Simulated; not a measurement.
# O6CoRuSr2, r2SCAN +U: a self-consistent calculation at fixed positions

Program: an electronic-structure code (development build), plane waves with its own PAW datasets. The cell is a known structure type with other elements put in, then strained and with its atoms displaced. It was generated, and needn't be a real material.

## Input

Lengths are in Å, energies in eV and positions fractional. Keys for the starting density, mixing and convergence are left out.

```yaml
crystal:
  lattice:
    - [-0.047739, 5.304688, -0.029085]
    - [5.563881, -0.047739, -0.10763]
    - [2.834991, 2.649261, -3.93875]
  atoms:
    - { symbol: O, position: [0.239318, 0.293844, 0.992624] }
    - { symbol: O, position: [0.304669, 0.784573, 0.972214] }
    - { symbol: O, position: [0.768795, 0.713387, 0.009262] }
    - { symbol: O, position: [0.716738, 0.206505, 0.007165] }
    - { symbol: Co, position: [0.005795, 0.99407, 0.993765] }
    - { symbol: Ru, position: [0.513186, 0.504187, 0.972056] }
    - { symbol: Sr, position: [0.745981, 0.259814, 0.524562] }
    - { symbol: Sr, position: [0.264747, 0.723974, 0.499946] }
    - { symbol: O, position: [0.26568, 0.269849, 0.492534] }
    - { symbol: O, position: [0.756667, 0.735312, 0.517517] }
  symmetry: { detect: false, time_reversal: true }
kpoints:
  mp_grid: { grid: [4, 4, 5], shift: [0.5, 0.5, 0.5] }
magnetization:
  spin_polarized: true
scf:
  occupations: { method: fermi_dirac, width: 0.0437 }
  lower_state_search: "off"
hamiltonian:
  pseudopotentials: { kind: paw }
  xc: r2scan
  hubbard:
    projectors: all-electron-ortho-atomic
    sites: [{ species: Co, l: d, u_eff: 2.96 }]
basis:
  ecutwfc: 500
```

## Result

- Free energy: -21546.7258 eV per cell, -2154.6726 eV per atom (its zero depends on the PAW datasets)
- Energy extrapolated to zero smearing: -21546.7153 eV per cell
- Valence electrons: 89
- k-points at the start of the run: 40
- Spin: collinear
- Total spin moment of the cell: about 5.0 μB

Electrons near each atom are the smooth valence density's integral over a sphere (radii in Å: O 0.95, Co 1.39, Ru 1.40, Sr 1.40). The spheres may overlap, only waves up to 11 Å⁻¹ are summed, and the values aren't ionic charges. The spin moments are the program's own, from other spheres that don't overlap.

| Atom | Electrons | Spin moment, μB |
|---|---|---|
| O 1 | 5.84 | 0.13 |
| O 2 | 5.77 | 0.12 |
| O 3 | 5.77 | 0.09 |
| O 4 | 5.77 | 0.12 |
| Co 5 | 17.15 | 2.45 |
| Ru 6 | 16.60 | 1.06 |
| Sr 7 | 8.14 | 0.01 |
| Sr 8 | 8.12 | 0.01 |
| O 9 | 5.74 | 0.04 |
| O 10 | 5.86 | 0.14 |

Eigenvalues of the Hubbard occupation matrices (spin up; spin down):

- Co 5 3d: 0.93 0.95 0.99 1.00 1.00; 0.08 0.15 0.16 0.95 0.96

Long-wave Fourier components of the smooth valence density, as the integral over the cell of the density times exp(-iG·r), in electrons:

| h k l | d, Å | Re | Im |
|---|---|---|---|
| 0 1 1 | 4.601 | 4.52 | -0.47 |
| 0 1 0 | 4.433 | -0.47 | 0.88 |
| 1 0 1 | 4.398 | 1.33 | -0.90 |
| 1 0 0 | 4.351 | -0.69 | 0.67 |
| 1 -1 0 | 3.873 | 22.7 | -0.25 |
| 0 0 1 | 3.868 | 23.1 | 4.36 |
| 1 1 1 | 3.804 | 22.4 | 1.59 |
| 0 2 1 | 2.780 | 21.4 | 1.50 |
| 1 -1 -1 | 2.763 | 19.6 | -1.84 |
| 1 1 2 | 2.761 | 19.5 | 4.47 |
| 1 -1 1 | 2.711 | 19.2 | 0.21 |
| 1 1 0 | 2.666 | 18.7 | 0.06 |
| 2 0 1 | 2.652 | 20.4 | -1.87 |
| 1 -2 -1 | 2.383 | -2.59 | 0.06 |

This state isn't known to be the ground state.
